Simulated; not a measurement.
# Y3Ga3Mg3, LDA: a self-consistent calculation at fixed positions

Program: an electronic-structure code (development build), plane waves with its own PAW datasets. The cell is disordered. It was generated, and needn't be a real material.

## Input

Lengths are in Å, energies in eV and positions fractional. Keys for the starting density, mixing and convergence are left out.

```yaml
crystal:
  lattice:
    - [5.769235, 0.332668, 0.101404]
    - [0.062347, 6.087154, -0.629313]
    - [-1.352608, 0.238954, 6.523267]
  atoms:
    - { symbol: "Y", position: [0.157361, 0.902178, 0.511737] }
    - { symbol: "Y", position: [0.345498, 0.74673, 0.003165] }
    - { symbol: "Y", position: [0.876811, 0.45823, 0.056083] }
    - { symbol: Ga, position: [0.951684, 0.364252, 0.499259] }
    - { symbol: Ga, position: [0.377346, 0.458086, 0.427546] }
    - { symbol: Ga, position: [0.861343, 0.950502, 0.005692] }
    - { symbol: Mg, position: [0.711247, 0.721337, 0.632821] }
    - { symbol: Mg, position: [0.613813, 0.103655, 0.292335] }
    - { symbol: Mg, position: [0.58812, 0.17374, 0.707241] }
kpoints:
  mp_grid: { grid: [3, 3, 3], shift: [0.0, 0.0, 0.0] }
magnetization:
  spin_polarized: false
scf:
  occupations: { method: fermi_dirac }
  lower_state_search: "off"
hamiltonian:
  pseudopotentials: { kind: paw }
  xc: lda
basis:
  ecutwfc: 420
```

## Result

- Free energy: -28062.3686 eV per cell, -3118.0410 eV per atom (its zero depends on the PAW datasets)
- Energy extrapolated to zero smearing: -28062.2326 eV per cell
- Valence electrons: 102
- k-points at the start of the run: 14
- Spin: not polarised

Electrons near each atom are the smooth valence density's integral over a sphere (radii in Å: Y 1.40, Ga 1.40, Mg 1.40). The spheres may overlap, only waves up to 11 Å⁻¹ are summed, and the values aren't ionic charges.

| Atom | Electrons |
|---|---|
| Y 1 | 8.84 |
| Y 2 | 8.82 |
| Y 3 | 8.85 |
| Ga 4 | 12.00 |
| Ga 5 | 12.00 |
| Ga 6 | 12.07 |
| Mg 7 | 9.04 |
| Mg 8 | 9.06 |
| Mg 9 | 9.03 |

Long-wave Fourier components of the smooth valence density, as its integral over the cell times exp(-iG·r), in electrons:

| h k l | d, Å | Re | Im |
|---|---|---|---|
| 0 0 1 | 6.543 | -13.1 | -1.66 |
| 0 1 0 | 6.097 | 0.33 | -1.22 |
| 1 0 0 | 5.673 | -0.05 | 15.0 |
| 1 0 -1 | 4.728 | 11.1 | 9.78 |
| 0 1 -1 | 4.591 | 18.0 | 9.80 |
| 0 1 1 | 4.341 | 6.50 | 16.4 |
| 1 1 0 | 4.271 | 5.81 | 9.22 |
| 1 -1 0 | 4.045 | -9.66 | 6.81 |
| 1 0 1 | 3.950 | -0.50 | 7.77 |
| 1 1 -1 | 3.902 | -0.04 | 6.68 |
| 1 -1 -1 | 3.590 | -7.80 | -1.34 |
| 1 1 1 | 3.321 | 9.00 | -1.27 |
| 1 -1 1 | 3.309 | 3.78 | 7.26 |
| 0 0 2 | 3.272 | 27.2 | -5.16 |

This state isn't known to be the ground state.
